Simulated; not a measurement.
# O2S6Na6As2, r2SCAN: a self-consistent calculation at fixed positions

Program: an electronic-structure code (development build), plane waves with its own PAW datasets. The cell is a known structure type with other elements put in, at an estimated volume. It was generated, and needn't be a real material.

## Input

Lengths are in Å, energies in eV and positions fractional. Keys for the starting density, mixing and convergence are left out.

```yaml
crystal:
  lattice:
    - [4.760781, 5.779865, 0.0]
    - [4.760781, -5.779865, 0.0]
    - [0.0, 0.0, -5.9392]
  atoms:
    - { symbol: O, position: [0.803, 0.197, 0.3886] }
    - { symbol: O, position: [0.197, 0.803, 0.8886] }
    - { symbol: S, position: [0.6191, 0.3809, 0.7279] }
    - { symbol: S, position: [0.3809, 0.6191, 0.2279] }
    - { symbol: Na, position: [0.315, 0.0834, 0.7505] }
    - { symbol: Na, position: [0.685, 0.9166, 0.2505] }
    - { symbol: Na, position: [0.9166, 0.685, 0.7505] }
    - { symbol: Na, position: [0.0834, 0.315, 0.2505] }
    - { symbol: S, position: [0.6894, 0.9548, 0.7747] }
    - { symbol: S, position: [0.3106, 0.0452, 0.2747] }
    - { symbol: S, position: [0.0452, 0.3106, 0.7747] }
    - { symbol: S, position: [0.9548, 0.6894, 0.2747] }
    - { symbol: As, position: [0.794, 0.206, 0.645] }
    - { symbol: As, position: [0.206, 0.794, 0.145] }
    - { symbol: Na, position: [0.3684, 0.6316, 0.7062] }
    - { symbol: Na, position: [0.6316, 0.3684, 0.2062] }
kpoints:
  mp_grid: { grid: [3, 3, 3], shift: [0.5, 0.5, 0.5] }
magnetization:
  spin_polarized: false
scf:
  occupations: { method: fermi_dirac }
  lower_state_search: "off"
hamiltonian:
  pseudopotentials: { kind: paw }
  xc: r2scan
basis:
  ecutwfc: 500
```

## Result

- Free energy: -25244.4061 eV per cell, -1577.7754 eV per atom (its zero depends on the PAW datasets)
- Energy extrapolated to zero smearing: -25244.4061 eV per cell
- Valence electrons: 132
- k-points at the start of the run: 8
- Spin: not polarised

Electrons near each atom are the smooth valence density's integral over a sphere (radii in Å: O 0.95, S 1.32, Na 1.40, As 1.40). The spheres may overlap, only waves up to 11 Å⁻¹ are summed, and the values aren't ionic charges.

| Atom | Electrons |
|---|---|
| O 1 | 6.05 |
| O 2 | 6.05 |
| S 3 | 5.55 |
| S 4 | 5.55 |
| Na 5 | 8.30 |
| Na 6 | 8.30 |
| Na 7 | 8.30 |
| Na 8 | 8.30 |
| S 9 | 5.56 |
| S 10 | 5.56 |
| S 11 | 5.56 |
| S 12 | 5.56 |
| As 13 | 16.38 |
| As 14 | 16.38 |
| Na 15 | 8.27 |
| Na 16 | 8.27 |

Long-wave Fourier components of the smooth valence density, as its integral over the cell times exp(-iG·r), in electrons:

| h k l | d, Å | Re | Im |
|---|---|---|---|
| 0 1 0 | 7.349 | 6.34 | 0.00 |
| 1 0 0 | 7.349 | 6.34 | 0.00 |
| 1 -1 0 | 5.780 | -29.9 | 0.00 |
| 1 1 0 | 4.761 | 24.0 | 0.00 |
| 0 1 1 | 4.619 | 6.15 | 19.1 |
| 0 1 -1 | 4.619 | -6.15 | 19.1 |
| 1 0 1 | 4.619 | -6.15 | -19.1 |
| 1 0 -1 | 4.619 | 6.15 | -19.1 |
| 1 -1 1 | 4.142 | 2.11 | -13.1 |
| 1 -1 -1 | 4.142 | -2.11 | -13.1 |
| 0 2 0 | 3.675 | -29.1 | 0.00 |
| 2 0 0 | 3.675 | -29.1 | 0.00 |
| 1 -2 0 | 3.572 | -18.8 | 0.00 |
| 2 -1 0 | 3.572 | -18.8 | 0.00 |

This state isn't known to be the ground state.
